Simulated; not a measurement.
# Li4Ge4Ca2, PBE: a self-consistent calculation at fixed positions

Program: an electronic-structure code (development build), plane waves with its own PAW datasets. The cell is a known structure type with other elements put in, then strained and with its atoms displaced. It was generated, and needn't be a real material.

## Input

Lengths are in Å, energies in eV and positions fractional. Keys for the starting density, mixing and convergence are left out.

```yaml
crystal:
  lattice:
    - [6.943075, 0.023506, -0.026242]
    - [0.023506, 6.875091, 0.015111]
    - [-0.015456, 0.0089, 4.079598]
  atoms:
    - { symbol: Li, position: [0.184205, 0.677202, 0.47539] }
    - { symbol: Li, position: [0.318734, 0.17744, 0.495862] }
    - { symbol: Li, position: [0.822135, 0.325072, 0.501012] }
    - { symbol: Li, position: [0.682867, 0.828386, 0.505515] }
    - { symbol: Ge, position: [0.368857, 0.869529, 0.997781] }
    - { symbol: Ge, position: [0.12849, 0.376255, 0.032014] }
    - { symbol: Ge, position: [0.625052, 0.124888, 0.015401] }
    - { symbol: Ge, position: [0.875962, 0.6233, 0.993587] }
    - { symbol: Ca, position: [0.993938, 0.983848, 0.986395] }
    - { symbol: Ca, position: [0.492162, 0.500212, 0.005019] }
kpoints:
  mp_grid: { grid: [3, 3, 5], shift: [0.5, 0.0, 0.0] }
magnetization:
  spin_polarized: false
scf:
  occupations: { method: gaussian, width: 0.2675 }
  lower_state_search: "off"
hamiltonian:
  pseudopotentials: { kind: paw }
  xc: pbe
basis:
  ecutwfc: 420
```

## Result

- Free energy: -21633.3660 eV per cell, -2163.3366 eV per atom (its zero depends on the PAW datasets)
- Energy extrapolated to zero smearing: -21633.2543 eV per cell
- Valence electrons: 88
- k-points at the start of the run: 23
- Spin: not polarised

Electrons near each atom are the smooth valence density's integral over a sphere (radii in Å: Li 1.40, Ge 1.40, Ca 1.40). The spheres may overlap, only waves up to 11 Å⁻¹ are summed, and the values aren't ionic charges.

| Atom | Electrons |
|---|---|
| Li 1 | 2.70 |
| Li 2 | 2.65 |
| Li 3 | 2.63 |
| Li 4 | 2.64 |
| Ge 5 | 12.96 |
| Ge 6 | 12.96 |
| Ge 7 | 12.93 |
| Ge 8 | 12.97 |
| Ca 9 | 8.70 |
| Ca 10 | 8.71 |

Long-wave Fourier components of the smooth valence density, as its integral over the cell times exp(-iG·r), in electrons:

| h k l | d, Å | Re | Im |
|---|---|---|---|
| 1 0 0 | 6.943 | 0.25 | -0.73 |
| 0 1 0 | 6.875 | -0.48 | 1.16 |
| 1 1 0 | 4.902 | -9.68 | 1.82 |
| 1 -1 0 | 4.869 | -10.5 | -0.04 |
| 0 0 1 | 4.080 | 50.1 | -2.69 |
| 1 0 -1 | 3.529 | 1.48 | -0.51 |
| 0 1 1 | 3.515 | -2.86 | 2.58 |
| 1 0 1 | 3.506 | -1.43 | -0.35 |
| 0 1 -1 | 3.502 | 2.11 | -0.34 |
| 2 0 0 | 3.471 | 5.88 | 1.22 |
| 0 2 0 | 3.438 | 7.09 | 1.34 |
| 1 -1 -1 | 3.140 | -9.00 | -1.76 |
| 1 1 -1 | 3.139 | -7.10 | -0.37 |
| 1 1 1 | 3.132 | -4.41 | 3.01 |

This state isn't known to be the ground state.
